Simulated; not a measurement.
# Rb2GaTaO6, r2SCAN: a self-consistent calculation at fixed positions

Program: an electronic-structure code (development build), plane waves with its own PAW datasets. The cell is a known structure type with other elements put in, then strained and with its atoms displaced. It was generated, and needn't be a real material.

## Input

Lengths are in Å, energies in eV and positions fractional. Keys for the starting density, mixing and convergence are left out.

```yaml
crystal:
  lattice:
    - [-0.020334, 5.927, -0.021405]
    - [5.990232, -0.020334, -0.03674]
    - [3.010961, 2.968488, -4.289207]
  atoms:
    - { symbol: Rb, position: [0.749051, 0.246523, 0.506715] }
    - { symbol: Rb, position: [0.243296, 0.757758, 0.50688] }
    - { symbol: Ga, position: [0.985481, 0.993658, 0.018274] }
    - { symbol: Ta, position: [0.494837, 0.500349, 0.985901] }
    - { symbol: O, position: [0.254787, 0.258768, 0.499746] }
    - { symbol: O, position: [0.748612, 0.747668, 0.502012] }
    - { symbol: O, position: [0.22585, 0.276061, 0.999511] }
    - { symbol: O, position: [0.258992, 0.771911, 0.993233] }
    - { symbol: O, position: [0.77344, 0.724834, 0.99108] }
    - { symbol: O, position: [0.733096, 0.230563, 0.998915] }
kpoints:
  mp_grid: { grid: [4, 4, 4], shift: [0.5, 0.5, 0.5] }
magnetization:
  spin_polarized: false
scf:
  occupations: { method: methfessel_paxton, width: 0.1383 }
  lower_state_search: "off"
hamiltonian:
  pseudopotentials: { kind: paw }
  xc: r2scan
basis:
  ecutwfc: 500
```

## Result

- Free energy: -23704.1293 eV per cell, -2370.4129 eV per atom (its zero depends on the PAW datasets)
- Energy extrapolated to zero smearing: -23704.1299 eV per cell
- Valence electrons: 80
- k-points at the start of the run: 32
- Spin: not polarised

Electrons near each atom are the smooth valence density's integral over a sphere (radii in Å: Rb 1.40, Ga 1.40, Ta 1.40, O 0.95). The spheres may overlap, only waves up to 11 Å⁻¹ are summed, and the values aren't ionic charges.

| Atom | Electrons |
|---|---|
| Rb 1 | 7.53 |
| Rb 2 | 7.54 |
| Ga 3 | 11.98 |
| Ta 4 | 11.06 |
| O 5 | 5.50 |
| O 6 | 5.62 |
| O 7 | 5.63 |
| O 8 | 5.56 |
| O 9 | 5.55 |
| O 10 | 5.57 |

Long-wave Fourier components of the smooth valence density, as its integral over the cell times exp(-iG·r), in electrons:

| h k l | d, Å | Re | Im |
|---|---|---|---|
| 0 1 1 | 4.928 | 0.43 | -1.68 |
| 1 0 1 | 4.882 | 2.05 | -1.41 |
| 0 1 0 | 4.872 | 1.15 | 0.45 |
| 1 0 0 | 4.849 | 2.16 | 0.68 |
| 0 0 1 | 4.260 | 17.5 | 0.72 |
| 1 -1 0 | 4.228 | 17.1 | 0.20 |
| 1 1 1 | 4.199 | 17.3 | 1.31 |
| 1 1 2 | 3.011 | 14.3 | 0.27 |
| 1 -1 -1 | 3.006 | 14.0 | 1.38 |
| 1 -1 1 | 2.995 | 14.2 | -0.06 |
| 0 2 1 | 2.995 | 15.3 | -1.03 |
| 1 1 0 | 2.970 | 14.2 | 1.87 |
| 2 0 1 | 2.963 | 14.7 | 0.42 |
| 0 1 2 | 2.578 | 2.04 | -2.54 |

This state isn't known to be the ground state.
